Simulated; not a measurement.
# F12Cd2Ti2, a composed functional +U: a self-consistent calculation at fixed positions

Program: an electronic-structure code (development build), plane waves with its own PAW datasets. The cell is a slab in vacuum. It was generated, and needn't be a real material.

## Input

Lengths are in Å, energies in eV and positions fractional. Keys for the starting density, mixing and convergence are left out.

```yaml
crystal:
  lattice:
    - [5.489035, 0.0, 0.0]
    - [-2.669941, 4.611685, 0.0]
    - [0.0, 0.0, 25.49103604]
  atoms:
    - { symbol: F, position: [0.282609, 0.1201, 0.3811361] }
    - { symbol: F, position: [0.939086, 0.420906, 0.56036698] }
    - { symbol: F, position: [0.924647, 0.319784, 0.38097732] }
    - { symbol: F, position: [0.633826, 0.66758, 0.5532309] }
    - { symbol: F, position: [0.719971, 0.775068, 0.37172136] }
    - { symbol: F, position: [0.329697, 0.063379, 0.56021984] }
    - { symbol: F, position: [0.306847, 0.338407, 0.4781258] }
    - { symbol: F, position: [0.001465, 0.697851, 0.66323746] }
    - { symbol: F, position: [0.63558, 0.077543, 0.48045517] }
    - { symbol: F, position: [0.358958, 0.456059, 0.66654945] }
    - { symbol: F, position: [0.941393, 0.67832, 0.4813638] }
    - { symbol: F, position: [0.61586, 0.084072, 0.66576302] }
    - { symbol: Cd, position: [0.018041, 0.098408, 0.33345055] }
    - { symbol: Cd, position: [0.702307, 0.426177, 0.51673413] }
    - { symbol: Ti, position: [0.287078, 0.691382, 0.43496015] }
    - { symbol: Ti, position: [0.981523, 0.052909, 0.61464742] }
kpoints:
  mp_grid: { grid: [4, 4, 1], shift: [0.0, 0.5, 0.0] }
magnetization:
  spin_polarized: false
scf:
  occupations: { method: gaussian, width: 0.2284 }
  lower_state_search: "off"
hamiltonian:
  pseudopotentials: { kind: paw }
  xc: { exchange: { slater: 0.42, pbe: 0.58 }, correlation: pbe }
  hubbard:
    projectors: all-electron-ortho-atomic
    sites: [{ species: Ti, l: d, u_eff: 1.71 }]
efield:
  axis: 3
  dipole_correction: true
basis:
  ecutwfc: 420
```

## Result

- Free energy: -30847.9260 eV per cell, -1927.9954 eV per atom (its zero depends on the PAW datasets)
- Energy extrapolated to zero smearing: -30847.7927 eV per cell
- Valence electrons: 148
- k-points at the start of the run: 8
- Spin: not polarised

Electrons near each atom are the smooth valence density's integral over a sphere (radii in Å: F 0.96, Cd 1.40, Ti 1.40). The spheres may overlap, only waves up to 11 Å⁻¹ are summed, and the values aren't ionic charges.

| Atom | Electrons |
|---|---|
| F 1 | 6.72 |
| F 2 | 6.83 |
| F 3 | 6.69 |
| F 4 | 6.77 |
| F 5 | 6.68 |
| F 6 | 6.58 |
| F 7 | 6.59 |
| F 8 | 6.44 |
| F 9 | 6.67 |
| F 10 | 6.42 |
| F 11 | 7.00 |
| F 12 | 6.42 |
| Cd 13 | 19.36 |
| Cd 14 | 21.44 |
| Ti 15 | 10.09 |
| Ti 16 | 9.86 |

Eigenvalues of the Hubbard occupation matrices (for one spin):

- Ti 15 3d: 0.09 0.12 0.18 0.25 0.35
- Ti 16 3d: 0.13 0.14 0.15 0.26 0.27

Long-wave Fourier components of the smooth valence density, as the integral over the cell of the density times exp(-iG·r), in electrons:

| h k l | d, Å | Re | Im |
|---|---|---|---|
| 0 0 1 | 25.491 | -116 | -3.52 |
| 0 0 2 | 12.745 | 44.9 | 3.82 |
| 0 0 3 | 8.497 | 8.99 | 0.20 |
| 0 0 4 | 6.373 | -13.9 | -7.05 |
| 0 0 5 | 5.098 | -15.3 | 13.5 |
| 1 0 0 | 4.750 | 17.1 | 11.0 |
| 1 -1 0 | 4.683 | 12.6 | -6.93 |
| 1 0 1 | 4.670 | -12.2 | -24.0 |
| 1 0 -1 | 4.670 | -2.75 | 0.98 |
| 0 1 0 | 4.612 | 0.78 | -16.8 |
| 1 -1 1 | 4.606 | 6.55 | 0.53 |
| 1 -1 -1 | 4.606 | -15.0 | 22.6 |
| 0 1 1 | 4.538 | 1.19 | 0.07 |
| 0 1 -1 | 4.538 | 12.6 | 23.0 |

This state isn't known to be the ground state.
